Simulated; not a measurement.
# O2Rb2Hg, PBE: a self-consistent calculation at fixed positions

Program: an electronic-structure code (development build), plane waves with its own PAW datasets. The cell is a known structure type with other elements put in, at an estimated volume, with no exact symmetry. It was generated, and needn't be a real material.

## Input

Lengths are in Å, energies in eV and positions fractional. Keys for the starting density, mixing and convergence are left out.

```yaml
crystal:
  lattice:
    - [-0.09183068, 3.96268133, 0.11569839]
    - [3.98582499, -0.09183068, 0.01802254]
    - [1.91603586, 1.73666501, -7.04073458]
  atoms:
    - { symbol: O, position: [0.128398, 0.156304, 0.72695] }
    - { symbol: O, position: [0.846517, 0.858451, 0.276143] }
    - { symbol: Rb, position: [0.333883, 0.324196, 0.328381] }
    - { symbol: Rb, position: [0.66062, 0.646739, 0.681059] }
    - { symbol: Hg, position: [0.990062, 0.986463, 0.00318] }
kpoints:
  mp_grid: { grid: [5, 5, 3], shift: [0.0, 0.0, 0.0] }
magnetization:
  spin_polarized: false
scf:
  occupations: { method: gaussian, width: 0.0186 }
  lower_state_search: "off"
hamiltonian:
  pseudopotentials: { kind: paw }
  xc: pbe
basis:
  ecutwfc: 420
```

## Result

- Free energy: -21482.9961 eV per cell, -4296.5992 eV per atom (its zero depends on the PAW datasets)
- Energy extrapolated to zero smearing: -21482.9961 eV per cell
- Valence electrons: 50
- k-points at the start of the run: 38
- Spin: not polarised

Electrons near each atom are the smooth valence density's integral over a sphere (radii in Å: O 0.95, Rb 1.40, Hg 1.40). The spheres may overlap, only waves up to 11 Å⁻¹ are summed, and the values aren't ionic charges.

| Atom | Electrons |
|---|---|
| O 1 | 5.60 |
| O 2 | 5.62 |
| Rb 3 | 7.52 |
| Rb 4 | 7.52 |
| Hg 5 | 18.93 |

Long-wave Fourier components of the smooth valence density, as the integral over the cell of the density times exp(-iG·r), in electrons:

| h k l | d, Å | Re | Im |
|---|---|---|---|
| 0 0 1 | 7.098 | 9.49 | -0.14 |
| 1 0 0 | 3.868 | 15.7 | 1.34 |
| 0 1 0 | 3.845 | 15.1 | 0.45 |
| 0 1 1 | 3.824 | 16.3 | 0.21 |
| 1 0 1 | 3.754 | 15.7 | 1.16 |
| 0 0 2 | 3.549 | -1.82 | -0.01 |
| 1 0 -1 | 3.124 | 13.6 | 0.76 |
| 0 1 -1 | 3.063 | 12.9 | 2.66 |
| 0 1 2 | 3.031 | 13.6 | 1.32 |
| 1 0 2 | 2.952 | 12.9 | -0.51 |
| 1 -1 0 | 2.874 | 28.5 | 0.23 |
| 1 1 1 | 2.743 | 27.1 | 2.23 |
| 1 -1 -1 | 2.696 | 7.09 | 0.00 |
| 1 -1 1 | 2.633 | 6.31 | -0.35 |

This state isn't known to be the ground state.
